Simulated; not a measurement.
# Se4Ga2Cd, PBE: a self-consistent calculation at fixed positions

Program: an electronic-structure code (development build), plane waves with its own PAW datasets. The cell is strained, with displaced atoms. It was generated, and needn't be a real material.

## Input

Lengths are in Å, energies in eV and positions fractional. Keys for the starting density, mixing and convergence are left out.

```yaml
crystal:
  lattice:
    - [0.029696, 5.616385, -0.001567]
    - [5.598848, 0.029696, -0.128667]
    - [2.93447, 2.824504, -5.341426]
  atoms:
    - { symbol: Se, position: [0.387781, 0.361486, 0.732879] }
    - { symbol: Se, position: [0.625756, 0.145306, 0.233311] }
    - { symbol: Se, position: [0.866709, 0.865871, 0.734142] }
    - { symbol: Se, position: [0.140953, 0.653457, 0.236632] }
    - { symbol: Ga, position: [0.760954, 0.272774, 0.471861] }
    - { symbol: Ga, position: [0.520945, 0.511801, 0.992937] }
    - { symbol: Cd, position: [0.997886, 0.989176, 0.006292] }
kpoints:
  mp_grid: { grid: [4, 4, 4], shift: [0.0, 0.0, 0.5] }
magnetization:
  spin_polarized: false
scf:
  occupations: { method: gaussian, width: 0.0775 }
  lower_state_search: "off"
hamiltonian:
  pseudopotentials: { kind: paw }
  xc: pbe
basis:
  ecutwfc: 420
```

## Result

- Free energy: -37698.7523 eV per cell, -5385.5360 eV per atom (its zero depends on the PAW datasets)
- Energy extrapolated to zero smearing: -37698.7523 eV per cell
- Valence electrons: 110
- k-points at the start of the run: 32
- Spin: not polarised

Electrons near each atom are the smooth valence density's integral over a sphere (radii in Å: Se 1.40, Ga 1.40, Cd 1.40). The spheres may overlap, only waves up to 11 Å⁻¹ are summed, and the values aren't ionic charges.

| Atom | Electrons |
|---|---|
| Se 1 | 15.22 |
| Se 2 | 15.29 |
| Se 3 | 15.26 |
| Se 4 | 15.33 |
| Ga 5 | 12.26 |
| Ga 6 | 12.43 |
| Cd 7 | 19.23 |

Long-wave Fourier components of the smooth valence density, as its integral over the cell times exp(-iG·r), in electrons:

| h k l | d, Å | Re | Im |
|---|---|---|---|
| 0 0 1 | 5.272 | 17.1 | -2.09 |
| 0 1 1 | 5.038 | 6.52 | 11.5 |
| 1 0 1 | 4.957 | 4.88 | -10.6 |
| 1 0 0 | 4.957 | 4.50 | 13.0 |
| 0 1 0 | 4.851 | 5.11 | -8.65 |
| 1 1 1 | 3.985 | 15.5 | -7.49 |
| 1 -1 0 | 3.943 | 15.4 | -6.89 |
| 1 1 2 | 3.230 | 38.3 | -44.6 |
| 1 -1 -1 | 3.207 | 28.6 | -47.2 |
| 1 1 0 | 3.130 | 35.1 | 41.6 |
| 1 -1 1 | 3.110 | 27.1 | 45.0 |
| 0 1 2 | 3.039 | 5.25 | -9.53 |
| 1 0 2 | 2.980 | 3.81 | 8.48 |
| 1 0 -1 | 2.979 | 4.06 | -5.98 |

This state isn't known to be the ground state.
